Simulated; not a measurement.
# AuCd, PBE +U: a self-consistent calculation at fixed positions

Program: an electronic-structure code (development build), plane waves with its own PAW datasets. The cell is strained, with displaced atoms. It was generated, and needn't be a real material.

## Input

Lengths are in Å, energies in eV and positions fractional. Keys for the starting density, mixing and convergence are left out.

```yaml
crystal:
  lattice:
    - [3.419777, -0.033713, 0.013257]
    - [-0.033713, 3.476691, -0.039101]
    - [0.013257, -0.039101, 3.416643]
  atoms:
    - { symbol: Au, position: [0.036219, 0.96386, 0.024989] }
    - { symbol: Cd, position: [0.52111, 0.467339, 0.53457] }
kpoints:
  mp_grid: { grid: [5, 5, 5], shift: [0.5, 0.0, 0.5] }
magnetization:
  spin_polarized: false
scf:
  occupations: { method: fermi_dirac, width: 0.1401 }
  lower_state_search: "off"
hamiltonian:
  pseudopotentials: { kind: paw }
  xc: pbe
  hubbard:
    projectors: all-electron-ortho-atomic
    sites: [{ species: Cd, l: d, u_eff: 4.71 }]
basis:
  ecutwfc: 420
```

## Result

- Free energy: -21404.0873 eV per cell, -10702.0436 eV per atom (its zero depends on the PAW datasets)
- Energy extrapolated to zero smearing: -21404.0724 eV per cell
- Valence electrons: 39
- k-points at the start of the run: 63
- Spin: not polarised

Electrons near each atom are the smooth valence density's integral over a sphere (radii in Å: Au 1.40, Cd 1.40). The spheres may overlap, only waves up to 11 Å⁻¹ are summed, and the values aren't ionic charges.

| Atom | Electrons |
|---|---|
| Au 1 | 17.75 |
| Cd 2 | 18.68 |

Eigenvalues of the Hubbard occupation matrices (for one spin):

- Cd 2 4d: 1.00 1.00 1.00 1.00 1.00

Long-wave Fourier components of the smooth valence density, as its integral over the cell times exp(-iG·r), in electrons:

| h k l | d, Å | Re | Im |
|---|---|---|---|
| 0 1 0 | 3.475 | -1.57 | -0.03 |
| 1 0 0 | 3.419 | -1.76 | -1.02 |
| 0 0 1 | 3.416 | -1.37 | 1.11 |
| 0 1 -1 | 2.464 | 19.3 | 8.29 |
| 1 -1 0 | 2.461 | 19.4 | -7.99 |
| 1 0 1 | 2.426 | 19.3 | -7.39 |
| 1 1 0 | 2.414 | 20.5 | 0.81 |
| 0 1 1 | 2.409 | 20.5 | 0.51 |
| 1 0 -1 | 2.408 | 20.5 | 0.30 |
| 1 -1 1 | 2.018 | -2.11 | 0.83 |
| 1 1 -1 | 1.981 | -1.93 | -1.54 |
| 1 -1 -1 | 1.977 | -2.47 | -0.93 |
| 1 1 1 | 1.962 | -2.22 | 0.23 |
| 0 2 0 | 1.738 | 11.9 | 5.42 |

This state isn't known to be the ground state.
